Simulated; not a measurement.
# F6PdTi, r2SCAN +U: a self-consistent calculation at fixed positions

Program: an electronic-structure code (development build), plane waves with its own PAW datasets. The cell is a known structure type with other elements put in, then strained and with its atoms displaced. It was generated, and needn't be a real material.

## Input

Lengths are in Å, energies in eV and positions fractional. Keys for the starting density, mixing and convergence are left out.

```yaml
crystal:
  lattice:
    - [5.131303, 0.007483, 0.205557]
    - [-2.559171, 4.218546, -0.119553]
    - [0.187236, -2.832906, 4.570823]
  atoms:
    - { symbol: F, position: [0.237655, 0.889597, 0.76613] }
    - { symbol: F, position: [0.877203, 0.112944, 0.75742] }
    - { symbol: F, position: [0.649799, 0.507048, 0.749369] }
    - { symbol: F, position: [0.766386, 0.123708, 0.248033] }
    - { symbol: F, position: [0.132655, 0.884511, 0.235135] }
    - { symbol: F, position: [0.343918, 0.467188, 0.23281] }
    - { symbol: Pd, position: [0.001672, 0.005627, 0.998584] }
    - { symbol: Ti, position: [0.493877, 0.001384, 0.49587] }
kpoints:
  mp_grid: { grid: [4, 5, 4], shift: [0.5, 0.0, 0.5] }
magnetization:
  spin_polarized: true
scf:
  occupations: { method: gaussian, width: 0.0125 }
hamiltonian:
  pseudopotentials: { kind: paw }
  xc: r2scan
  hubbard:
    projectors: atomic
    sites:
      - { species: Pd, l: d, u: 2.04, j: 0.77 }
      - { species: Ti, l: d, u: 5.68, j: 0.52 }
    double_counting: amf
basis:
  ecutwfc: 500
```

## Result

- Free energy: -14350.7750 eV per cell, -1793.8469 eV per atom (its zero depends on the PAW datasets)
- Energy extrapolated to zero smearing: -14350.7750 eV per cell
- Valence electrons: 72
- k-points at the start of the run: 40
- Spin: collinear
- Total spin moment of the cell: about 0.0 μB

Electrons near each atom are the smooth valence density's integral over a sphere (radii in Å: F 0.96, Pd 1.40, Ti 1.40). The spheres may overlap, only waves up to 11 Å⁻¹ are summed, and the values aren't ionic charges. The spin moments are the program's own, from other spheres that don't overlap.

| Atom | Electrons | Spin moment, μB |
|---|---|---|
| F 1 | 6.86 | 0.02 |
| F 2 | 6.80 | -0.05 |
| F 3 | 6.84 | -0.02 |
| F 4 | 6.85 | 0.03 |
| F 5 | 6.80 | -0.03 |
| F 6 | 6.87 | -0.04 |
| Pd 7 | 18.94 | -0.54 |
| Ti 8 | 11.42 | 0.55 |

Long-wave Fourier components of the smooth valence density, as its integral over the cell times exp(-iG·r), in electrons:

| h k l | d, Å | Re | Im |
|---|---|---|---|
| 0 0 1 | 4.548 | 7.51 | -0.09 |
| 1 0 0 | 4.256 | 7.84 | -0.89 |
| 1 -1 0 | 4.075 | 6.52 | -0.81 |
| 0 1 -1 | 4.043 | 7.16 | -0.13 |
| 1 -1 1 | 3.811 | 27.9 | 1.06 |
| 1 0 -1 | 3.582 | 27.5 | -1.36 |
| 0 1 0 | 3.577 | 26.8 | -1.79 |
| 1 0 1 | 2.783 | 12.0 | -0.79 |
| 0 1 -2 | 2.664 | 11.7 | -1.25 |
| 1 -1 -1 | 2.597 | 11.2 | -0.10 |
| 2 -1 0 | 2.559 | 3.26 | 0.94 |
| 1 1 -1 | 2.470 | 2.71 | -0.88 |
| 1 -2 1 | 2.463 | 2.20 | 1.98 |
| 1 -1 2 | 2.396 | 2.49 | -0.88 |

This state isn't known to be the ground state.
